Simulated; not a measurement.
# Zn2V4O8, PBE +U: a self-consistent calculation at fixed positions

Program: an electronic-structure code (development build), plane waves with its own PAW datasets. The cell matches entry 9012331 of the Crystallography Open Database, at 0.967 times its volume per atom.

## Input

Lengths are in Å, energies in eV and positions fractional. Keys for the starting density, mixing and convergence are left out.

```yaml
crystal:
  lattice:
    - [0.0, 4.15829025, 4.15829025]
    - [4.15829025, 0.0, 4.15829025]
    - [4.15829025, 4.15829025, 0.0]
  atoms:
    - { symbol: Zn, position: [0.0, 0.0, 0.0] }
    - { symbol: Zn, position: [0.25, 0.25, 0.25] }
    - { symbol: V, position: [0.625, 0.625, 0.625], spin: 2.0 }
    - { symbol: V, position: [0.125, 0.625, 0.625], spin: 2.0 }
    - { symbol: V, position: [0.625, 0.625, 0.125], spin: -2.0 }
    - { symbol: V, position: [0.625, 0.125, 0.625], spin: -2.0 }
    - { symbol: O, position: [0.385, 0.385, 0.385] }
    - { symbol: O, position: [0.405, 0.865, 0.865] }
    - { symbol: O, position: [0.385, 0.385, 0.845] }
    - { symbol: O, position: [0.865, 0.405, 0.865] }
    - { symbol: O, position: [0.845, 0.385, 0.385] }
    - { symbol: O, position: [0.865, 0.865, 0.865] }
    - { symbol: O, position: [0.385, 0.845, 0.385] }
    - { symbol: O, position: [0.865, 0.865, 0.405] }
kpoints:
  mp_grid: { grid: [4, 4, 4], shift: [0.0, 0.0, 0.0] }
magnetization:
  spin_polarized: true
scf:
  occupations: { method: fermi_dirac }
hamiltonian:
  pseudopotentials: { kind: paw }
  xc: pbe
  hubbard:
    projectors: all-electron-ortho-atomic
    sites: [{ species: V, l: d, u: 3.26, j: 0.93 }]
basis:
  ecutwfc: 420
```

## Result

- Free energy: -22830.4852 eV per cell, -1630.7489 eV per atom (its zero depends on the PAW datasets)
- Energy extrapolated to zero smearing: -22830.4848 eV per cell
- Valence electrons: 124
- k-points at the start of the run: 36 (the crystal's symmetry wasn't imposed)
- Spin: collinear
- Total spin moment of the cell: about 0.0 μB

Electrons near each atom are the smooth valence density's integral over a sphere (radii in Å: Zn 1.40, V 1.40, O 0.95). The spheres may overlap, only waves up to 11 Å⁻¹ are summed, and the values aren't ionic charges. The spin moments are the program's own, from other spheres that don't overlap.

| Atom | Electrons | Spin moment, μB |
|---|---|---|
| Zn 1 | 11.94 | 0.00 |
| Zn 2 | 11.94 | 0.00 |
| V 3 | 12.95 | 1.43 |
| V 4 | 12.95 | 1.44 |
| V 5 | 12.95 | -1.44 |
| V 6 | 12.95 | -1.43 |
| O 7 | 5.80 | 0.01 |
| O 8 | 5.80 | -0.02 |
| O 9 | 5.80 | 0.02 |
| O 10 | 5.80 | -0.01 |
| O 11 | 5.80 | -0.02 |
| O 12 | 5.80 | 0.01 |
| O 13 | 5.80 | -0.01 |
| O 14 | 5.80 | 0.02 |

Long-wave Fourier components of the smooth valence density, as its integral over the cell times exp(-iG·r), in electrons:

| h k l | d, Å | Re | Im |
|---|---|---|---|
| 0 0 1 | 4.802 | -7.66 | 7.66 |
| 0 1 0 | 4.802 | -7.64 | 7.64 |
| 1 0 0 | 4.802 | -7.66 | 7.66 |
| 1 1 1 | 4.802 | -7.64 | -7.64 |
| 1 0 1 | 4.158 | 0.00 | -0.05 |
| 0 1 -1 | 2.940 | 17.2 | 0.00 |
| 1 0 -1 | 2.940 | 17.2 | 0.00 |
| 1 1 2 | 2.940 | 17.2 | 0.00 |
| 1 2 1 | 2.940 | 17.3 | 0.00 |
| 1 -1 0 | 2.940 | 17.2 | 0.00 |
| 2 1 1 | 2.940 | 17.2 | 0.00 |
| 0 1 2 | 2.507 | 17.1 | 17.1 |
| 0 2 1 | 2.507 | 17.0 | 17.0 |
| 1 0 2 | 2.507 | 17.0 | 17.0 |

This state isn't known to be the ground state.
